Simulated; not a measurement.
# ZrRb2Cl5, a composed functional: a self-consistent calculation at fixed positions

Program: an electronic-structure code (development build), plane waves with its own PAW datasets. The cell is a crystal's, with a point defect. It was generated, and needn't be a real material.

## Input

Lengths are in Å, energies in eV and positions fractional. Keys for the starting density, mixing and convergence are left out.

```yaml
crystal:
  lattice:
    - [0.167098, 5.161296, 5.167737]
    - [5.249025, 0.028335, 5.3065]
    - [5.204559, 5.255592, 0.072802]
  atoms:
    - { symbol: Zr, position: [0.979668, 0.980326, 0.035454] }
    - { symbol: Rb, position: [0.255032, 0.244432, 0.266294] }
    - { symbol: Rb, position: [0.754503, 0.749892, 0.762357] }
    - { symbol: Cl, position: [0.775356, 0.233219, 0.201668] }
    - { symbol: Cl, position: [0.19482, 0.764937, 0.258478] }
    - { symbol: Cl, position: [0.262834, 0.766531, 0.740582] }
    - { symbol: Cl, position: [0.741085, 0.25229, 0.766866] }
    - { symbol: Cl, position: [0.763748, 0.770272, 0.230195] }
kpoints:
  mp_grid: { grid: [3, 3, 3], shift: [0.5, 0.0, 0.5] }
magnetization:
  spin_polarized: false
scf:
  occupations: { method: fermi_dirac }
  lower_state_search: "off"
hamiltonian:
  pseudopotentials: { kind: paw }
  xc: { exchange: { rpw86: 0.68, rpbe: 0.32 }, correlation: pbe }
basis:
  ecutwfc: 420
```

## Result

- Free energy: -16270.6199 eV per cell, -2033.8275 eV per atom (its zero depends on the PAW datasets)
- Energy extrapolated to zero smearing: -16270.5194 eV per cell
- Valence electrons: 65
- k-points at the start of the run: 14
- Spin: not polarised

Electrons near each atom are the smooth valence density's integral over a sphere (radii in Å: Zr 1.40, Rb 1.40, Cl 1.28). The spheres may overlap, only waves up to 11 Å⁻¹ are summed, and the values aren't ionic charges.

| Atom | Electrons |
|---|---|
| Zr 1 | 10.48 |
| Rb 2 | 7.43 |
| Rb 3 | 7.42 |
| Cl 4 | 6.39 |
| Cl 5 | 6.34 |
| Cl 6 | 6.21 |
| Cl 7 | 6.22 |
| Cl 8 | 6.36 |

Long-wave Fourier components of the smooth valence density, as its integral over the cell times exp(-iG·r), in electrons:

| h k l | d, Å | Re | Im |
|---|---|---|---|
| 1 1 1 | 6.083 | 13.9 | 6.72 |
| 0 1 0 | 6.038 | 12.3 | 7.13 |
| 0 0 1 | 5.969 | 11.6 | -7.57 |
| 1 0 0 | 5.826 | 12.0 | 7.38 |
| 1 1 0 | 5.197 | 12.6 | 3.94 |
| 1 0 1 | 5.193 | 1.70 | 0.27 |
| 0 1 1 | 5.139 | 1.90 | -3.45 |
| 1 2 1 | 3.732 | 13.7 | 0.84 |
| 0 1 -1 | 3.698 | 12.6 | 2.95 |
| 1 1 2 | 3.697 | 4.53 | -5.21 |
| 2 1 1 | 3.649 | 13.4 | -2.22 |
| 1 -1 0 | 3.609 | 4.58 | -1.42 |
| 1 0 -1 | 3.581 | 12.5 | 9.04 |
| 1 2 0 | 3.171 | 5.09 | -1.47 |

This state isn't known to be the ground state.
